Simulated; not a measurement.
# Ni2Te2, r2SCAN: a self-consistent calculation at fixed positions

Program: an electronic-structure code (development build), plane waves with its own PAW datasets. The cell is a known structure type with other elements put in, at an estimated volume. It was generated, and needn't be a real material.

## Input

Lengths are in Å, energies in eV and positions fractional. Keys for the starting density, mixing and convergence are left out.

```yaml
crystal:
  lattice:
    - [5.75195875, 2.87597937, 2.87597937]
    - [2.87597937, 5.75195875, 2.87597937]
    - [2.87597937, 2.87597937, 5.75195875]
  atoms:
    - { symbol: Ni, position: [0.0, 0.0, 0.0], spin: 2.0 }
    - { symbol: Ni, position: [0.5, 0.5, 0.5], spin: 2.0 }
    - { symbol: Te, position: [0.25, 0.25, 0.25] }
    - { symbol: Te, position: [0.75, 0.75, 0.75] }
kpoints:
  mp_grid: { grid: [5, 5, 5], shift: [0.0, 0.0, 0.0] }
magnetization:
  spin_polarized: true
scf:
  occupations: { method: fermi_dirac }
hamiltonian:
  pseudopotentials: { kind: paw }
  xc: r2scan
basis:
  ecutwfc: 500
```

## Result

- Free energy: -25679.8345 eV per cell, -6419.9586 eV per atom (its zero depends on the PAW datasets)
- Energy extrapolated to zero smearing: -25679.8060 eV per cell
- Valence electrons: 68
- k-points at the start of the run: 63 (the crystal's symmetry wasn't imposed)
- Spin: collinear
- Total spin moment of the cell: about 0.0 μB

Electrons near each atom are the smooth valence density's integral over a sphere (radii in Å: Ni 1.38, Te 1.40). The spheres may overlap, only waves up to 11 Å⁻¹ are summed, and the values aren't ionic charges. The spin moments are the program's own, from other spheres that don't overlap.

| Atom | Electrons | Spin moment, μB |
|---|---|---|
| Ni 1 | 17.05 | -1.16 |
| Ni 2 | 17.05 | 1.16 |
| Te 3 | 14.02 | 0.00 |
| Te 4 | 14.02 | 0.00 |

Long-wave Fourier components of the smooth valence density, as the integral over the cell of the density times exp(-iG·r), in electrons:

| h k l | d, Å | Re | Im |
|---|---|---|---|
| 1 1 0 | 3.321 | 7.91 | 0.00 |
| 0 1 1 | 3.321 | 7.91 | 0.00 |
| 1 0 1 | 3.321 | 7.91 | 0.00 |
| 2 2 2 | 3.321 | 7.92 | 0.00 |
| 2 1 1 | 2.876 | 44.5 | 0.00 |
| 1 1 2 | 2.876 | 44.5 | 0.00 |
| 1 2 1 | 2.876 | 44.5 | 0.00 |
| 0 1 -1 | 2.034 | 33.5 | 0.00 |
| 1 0 -1 | 2.034 | 33.5 | 0.00 |
| 1 -1 0 | 2.034 | 33.5 | 0.00 |
| 2 3 3 | 2.034 | 33.5 | 0.00 |
| 3 2 3 | 2.034 | 33.5 | 0.00 |
| 3 3 2 | 2.034 | 33.5 | 0.00 |
| 0 0 2 | 1.734 | 8.82 | 0.00 |

This state isn't known to be the ground state.
